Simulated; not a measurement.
# Bi2Cl4Cu2S2, a composed functional: a self-consistent calculation at fixed positions

Program: an electronic-structure code (development build), plane waves with its own PAW datasets. The cell is a slab in vacuum. It was generated, and needn't be a real material.

## Input

Lengths are in Å, energies in eV and positions fractional. Keys for the starting density, mixing and convergence are left out.

```yaml
crystal:
  lattice:
    - [3.944631, 0.0, 0.0]
    - [-2.103484, -10.917879, 0.0]
    - [0.0, 0.0, 21.20524224]
  atoms:
    - { symbol: Bi, position: [0.343033, 0.661351, 0.43032294] }
    - { symbol: Bi, position: [0.976374, 0.918498, 0.59915572] }
    - { symbol: Cl, position: [0.641082, 0.160905, 0.57075469] }
    - { symbol: Cl, position: [0.818967, 0.683873, 0.55807133] }
    - { symbol: Cl, position: [0.717011, 0.456275, 0.45136523] }
    - { symbol: Cl, position: [0.49757, 0.921013, 0.47921554] }
    - { symbol: Cu, position: [0.1659, 0.30388, 0.50925619] }
    - { symbol: Cu, position: [0.011118, 0.973143, 0.40084428] }
    - { symbol: S, position: [0.228115, 0.411862, 0.59455593] }
    - { symbol: S, position: [0.111692, 0.166426, 0.41758067] }
kpoints:
  mp_grid: { grid: [5, 2, 1], shift: [0.0, 0.5, 0.0] }
magnetization:
  spin_polarized: false
scf:
  occupations: { method: fermi_dirac, width: 0.0663 }
  lower_state_search: "off"
hamiltonian:
  pseudopotentials: { kind: paw }
  xc: { exchange: rpw86, correlation: vwn5 }
efield:
  axis: 3
  dipole_correction: true
  amplitude: 0.135
basis:
  ecutwfc: 420
```

## Result

- Free energy: -44854.6934 eV per cell, -4485.4693 eV per atom (its zero depends on the PAW datasets)
- Energy extrapolated to zero smearing: -44854.5790 eV per cell
- Valence electrons: 108
- k-points at the start of the run: 5
- Spin: not polarised

Electrons near each atom are the smooth valence density's integral over a sphere (radii in Å: Bi 1.40, Cl 1.28, Cu 1.40, S 1.32). The spheres may overlap, only waves up to 11 Å⁻¹ are summed, and the values aren't ionic charges.

| Atom | Electrons |
|---|---|
| Bi 1 | 12.50 |
| Bi 2 | 12.51 |
| Cl 3 | 6.10 |
| Cl 4 | 6.12 |
| Cl 5 | 6.14 |
| Cl 6 | 6.16 |
| Cu 7 | 18.30 |
| Cu 8 | 18.28 |
| S 9 | 5.00 |
| S 10 | 5.17 |

Long-wave Fourier components of the smooth valence density, as its integral over the cell times exp(-iG·r), in electrons:

| h k l | d, Å | Re | Im |
|---|---|---|---|
| 0 0 1 | 21.205 | -95.6 | -4.75 |
| 0 1 0 | 10.918 | 15.1 | -1.87 |
| 0 0 2 | 10.603 | 63.6 | 8.43 |
| 0 1 1 | 9.707 | -7.44 | 0.19 |
| 0 1 -1 | 9.707 | -13.8 | 6.72 |
| 0 1 2 | 7.606 | -6.70 | -2.64 |
| 0 1 -2 | 7.606 | 5.27 | -12.5 |
| 0 0 3 | 7.068 | -24.6 | -9.97 |
| 0 1 3 | 5.934 | 21.6 | 8.56 |
| 0 1 -3 | 5.934 | 5.51 | 16.8 |
| 0 2 0 | 5.459 | 5.03 | 14.3 |
| 0 0 4 | 5.301 | -7.75 | 8.63 |
| 0 2 1 | 5.287 | -8.22 | -19.2 |
| 0 2 -1 | 5.287 | 5.07 | -6.28 |

This state isn't known to be the ground state.
